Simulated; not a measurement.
# SiCaO4Li2, PBE: a self-consistent calculation at fixed positions

Program: an electronic-structure code (development build), plane waves with its own PAW datasets. The cell is strained, with displaced atoms. It was generated, and needn't be a real material.

## Input

Lengths are in Å, energies in eV and positions fractional. Keys for the starting density, mixing and convergence are left out.

```yaml
crystal:
  lattice:
    - [-2.298805, 2.404718, 3.06601]
    - [2.440025, -2.464707, 3.222578]
    - [2.395091, 2.560993, -3.112689]
  atoms:
    - { symbol: Si, position: [0.000305, 0.005112, 0.007335] }
    - { symbol: Ca, position: [0.505676, 0.496611, 0.996786] }
    - { symbol: O, position: [0.337082, 0.33391, 0.377826] }
    - { symbol: O, position: [0.670137, 0.045547, 0.00275] }
    - { symbol: O, position: [0.950497, 0.948245, 0.613286] }
    - { symbol: O, position: [0.043962, 0.674114, 0.003448] }
    - { symbol: Li, position: [0.752632, 0.245812, 0.497646] }
    - { symbol: Li, position: [0.250552, 0.75437, 0.505267] }
kpoints:
  mp_grid: { grid: [5, 5, 5], shift: [0.0, 0.0, 0.0] }
magnetization:
  spin_polarized: false
scf:
  occupations: { method: fermi_dirac }
  lower_state_search: "off"
hamiltonian:
  pseudopotentials: { kind: paw }
  xc: pbe
basis:
  ecutwfc: 420
```

## Result

- Free energy: -5142.5473 eV per cell, -642.8184 eV per atom (its zero depends on the PAW datasets)
- Energy extrapolated to zero smearing: -5142.5473 eV per cell
- Valence electrons: 44
- k-points at the start of the run: 63
- Spin: not polarised

Electrons near each atom are the smooth valence density's integral over a sphere (radii in Å: Si 1.40, Ca 1.40, O 0.95, Li 1.40). The spheres may overlap, only waves up to 11 Å⁻¹ are summed, and the values aren't ionic charges.

| Atom | Electrons |
|---|---|
| Si 1 | 8.17 |
| Ca 2 | 8.64 |
| O 3 | 5.89 |
| O 4 | 5.98 |
| O 5 | 5.88 |
| O 6 | 5.91 |
| Li 7 | 4.20 |
| Li 8 | 4.22 |

Long-wave Fourier components of the smooth valence density, as the integral over the cell of the density times exp(-iG·r), in electrons:

| h k l | d, Å | Re | Im |
|---|---|---|---|
| 0 1 -1 | 3.933 | -0.24 | 0.14 |
| 0 1 0 | 3.916 | -0.09 | 0.13 |
| 1 0 0 | 3.856 | -0.34 | 0.54 |
| 1 0 -1 | 3.747 | -0.50 | 0.52 |
| 0 0 1 | 3.532 | 6.32 | -0.30 |
| 1 -1 0 | 3.393 | 6.48 | -0.56 |
| 1 1 -1 | 3.141 | -1.43 | -0.11 |
| 1 -1 1 | 2.481 | -2.78 | -0.27 |
| 1 -1 -1 | 2.414 | -2.66 | -0.25 |
| 1 1 0 | 2.370 | 7.96 | 13.0 |
| 0 2 -1 | 2.360 | 7.62 | -12.4 |
| 1 1 -2 | 2.325 | 7.75 | 12.3 |
| 2 0 -1 | 2.254 | 7.12 | -12.2 |
| 1 0 1 | 2.115 | -5.84 | 6.62 |

This state isn't known to be the ground state.
